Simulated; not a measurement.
# O5K4B2Li2, PBE: a self-consistent calculation at fixed positions

Program: an electronic-structure code (development build), plane waves with its own PAW datasets. The cell is a crystal's, with a point defect. It was generated, and needn't be a real material.

## Input

Lengths are in Å, energies in eV and positions fractional. Keys for the starting density, mixing and convergence are left out.

```yaml
crystal:
  lattice:
    - [4.322685, 2.917415, -0.029657]
    - [4.410607, -3.044087, 0.01329]
    - [1.608818, 0.027552, -7.259883]
  atoms:
    - { symbol: O, position: [0.912308, 0.571527, 0.909963] }
    - { symbol: O, position: [0.420894, 0.091539, 0.082638] }
    - { symbol: K, position: [0.005294, 0.997243, 0.002285] }
    - { symbol: B, position: [0.489544, 0.210744, 0.213101] }
    - { symbol: B, position: [0.782402, 0.518728, 0.782082] }
    - { symbol: Li, position: [0.540448, 0.742304, 0.034891] }
    - { symbol: Li, position: [0.260576, 0.468966, 0.972016] }
    - { symbol: K, position: [0.486747, 0.162137, 0.676277] }
    - { symbol: K, position: [0.837855, 0.50994, 0.320191] }
    - { symbol: O, position: [0.376185, 0.487245, 0.213129] }
    - { symbol: O, position: [0.672577, 0.059604, 0.340681] }
    - { symbol: O, position: [0.94269, 0.317016, 0.67239] }
    - { symbol: K, position: [0.157966, 0.842853, 0.502565] }
kpoints:
  mp_grid: { grid: [4, 4, 3], shift: [0.5, 0.5, 0.5] }
magnetization:
  spin_polarized: false
scf:
  occupations: { method: fermi_dirac }
  lower_state_search: "off"
hamiltonian:
  pseudopotentials: { kind: paw }
  xc: pbe
basis:
  ecutwfc: 420
```

## Result

- Free energy: -9719.4091 eV per cell, -747.6469 eV per atom (its zero depends on the PAW datasets)
- Energy extrapolated to zero smearing: -9719.4091 eV per cell
- Valence electrons: 78
- k-points at the start of the run: 24
- Spin: not polarised

Electrons near each atom are the smooth valence density's integral over a sphere (radii in Å: O 0.95, K 1.40, B 1.15, Li 1.40). The spheres may overlap, only waves up to 11 Å⁻¹ are summed, and the values aren't ionic charges.

| Atom | Electrons |
|---|---|
| O 1 | 5.86 |
| O 2 | 5.85 |
| K 3 | 7.94 |
| B 4 | 5.15 |
| B 5 | 4.30 |
| Li 6 | 3.74 |
| Li 7 | 3.70 |
| K 8 | 7.91 |
| K 9 | 7.90 |
| O 10 | 5.85 |
| O 11 | 5.80 |
| O 12 | 5.80 |
| K 13 | 7.84 |

Long-wave Fourier components of the smooth valence density, as its integral over the cell times exp(-iG·r), in electrons:

| h k l | d, Å | Re | Im |
|---|---|---|---|
| 0 0 1 | 7.256 | 4.86 | -5.18 |
| 0 1 0 | 4.957 | 0.38 | -7.48 |
| 1 0 0 | 4.812 | 1.60 | 2.80 |
| 0 1 1 | 4.332 | 1.87 | 1.52 |
| 1 0 1 | 4.285 | -0.33 | 6.06 |
| 1 1 0 | 4.260 | -4.55 | 3.54 |
| 1 1 1 | 4.084 | 1.51 | -2.93 |
| 0 1 -1 | 3.890 | -4.69 | 0.92 |
| 1 0 -1 | 3.782 | -0.45 | -10.7 |
| 0 0 2 | 3.628 | 0.51 | -2.31 |
| 1 1 -1 | 3.367 | -11.6 | 3.40 |
| 1 1 2 | 3.119 | 7.85 | -3.95 |
| 1 0 2 | 3.105 | -1.90 | 1.04 |
| 0 1 2 | 3.103 | 2.94 | 4.71 |

This state isn't known to be the ground state.
